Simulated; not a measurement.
# P4Cu4Hf4, a composed functional: a self-consistent calculation at fixed positions

Program: an electronic-structure code (development build), plane waves with its own PAW datasets. The cell is strained, with displaced atoms. It was generated, and needn't be a real material.

## Input

Lengths are in Å, energies in eV and positions fractional. Keys for the starting density, mixing and convergence are left out.

```yaml
crystal:
  lattice:
    - [3.906381, 6.869871, -0.098932]
    - [-3.472574, 6.619412, -0.023387]
    - [-0.061248, -0.057255, 6.106054]
  atoms:
    - { symbol: P, position: [0.160885, 0.191506, 0.226699] }
    - { symbol: P, position: [0.170447, 0.664956, 0.226644] }
    - { symbol: P, position: [0.66816, 0.164188, 0.234446] }
    - { symbol: P, position: [0.670756, 0.652121, 0.224645] }
    - { symbol: Cu, position: [0.16185, 0.169212, 0.635485] }
    - { symbol: Cu, position: [0.157423, 0.671954, 0.63582] }
    - { symbol: Cu, position: [0.652389, 0.170021, 0.63468] }
    - { symbol: Cu, position: [0.658773, 0.69006, 0.633846] }
    - { symbol: Hf, position: [0.003674, 0.989404, 0.984242] }
    - { symbol: Hf, position: [0.005205, 0.509953, 0.99869] }
    - { symbol: Hf, position: [0.501964, 0.013623, 0.988415] }
    - { symbol: Hf, position: [0.491827, 0.497042, 0.005122] }
kpoints:
  mp_grid: { grid: [3, 3, 3], shift: [0.0, 0.5, 0.0] }
magnetization:
  spin_polarized: false
scf:
  occupations: { method: fermi_dirac }
  lower_state_search: "off"
hamiltonian:
  pseudopotentials: { kind: paw }
  xc: { exchange: slater, correlation: pbe }
basis:
  ecutwfc: 420
```

## Result

- Free energy: -90501.9875 eV per cell, -7541.8323 eV per atom (its zero depends on the PAW datasets)
- Energy extrapolated to zero smearing: -90501.9083 eV per cell
- Valence electrons: 200
- k-points at the start of the run: 14
- Spin: not polarised

Electrons near each atom are the smooth valence density's integral over a sphere (radii in Å: P 1.39, Cu 1.40, Hf 1.40). The spheres may overlap, only waves up to 11 Å⁻¹ are summed, and the values aren't ionic charges.

| Atom | Electrons |
|---|---|
| P 1 | 4.46 |
| P 2 | 4.58 |
| P 3 | 4.50 |
| P 4 | 4.41 |
| Cu 5 | 18.11 |
| Cu 6 | 18.15 |
| Cu 7 | 18.14 |
| Cu 8 | 18.08 |
| Hf 9 | 23.74 |
| Hf 10 | 23.89 |
| Hf 11 | 23.73 |
| Hf 12 | 23.86 |

Long-wave Fourier components of the smooth valence density, as its integral over the cell times exp(-iG·r), in electrons:

| h k l | d, Å | Re | Im |
|---|---|---|---|
| 1 1 0 | 6.733 | -2.74 | 8.99 |
| 1 0 0 | 6.649 | -0.58 | -2.64 |
| 0 1 0 | 6.290 | 1.32 | 1.22 |
| 0 0 1 | 6.104 | 47.7 | 40.6 |
| 1 1 -1 | 4.562 | 2.97 | 7.52 |
| 1 0 -1 | 4.556 | 0.04 | -2.86 |
| 1 1 1 | 4.484 | 0.34 | 3.41 |
| 1 0 1 | 4.439 | 1.24 | -1.11 |
| 0 1 1 | 4.399 | -3.05 | 6.29 |
| 0 1 -1 | 4.362 | -0.75 | -6.46 |
| 2 1 0 | 3.950 | 0.28 | -4.11 |
| 1 2 0 | 3.726 | -0.39 | -0.78 |
| 1 -1 0 | 3.683 | -0.32 | -2.15 |
| 2 2 0 | 3.366 | 38.4 | 57.0 |

This state isn't known to be the ground state.
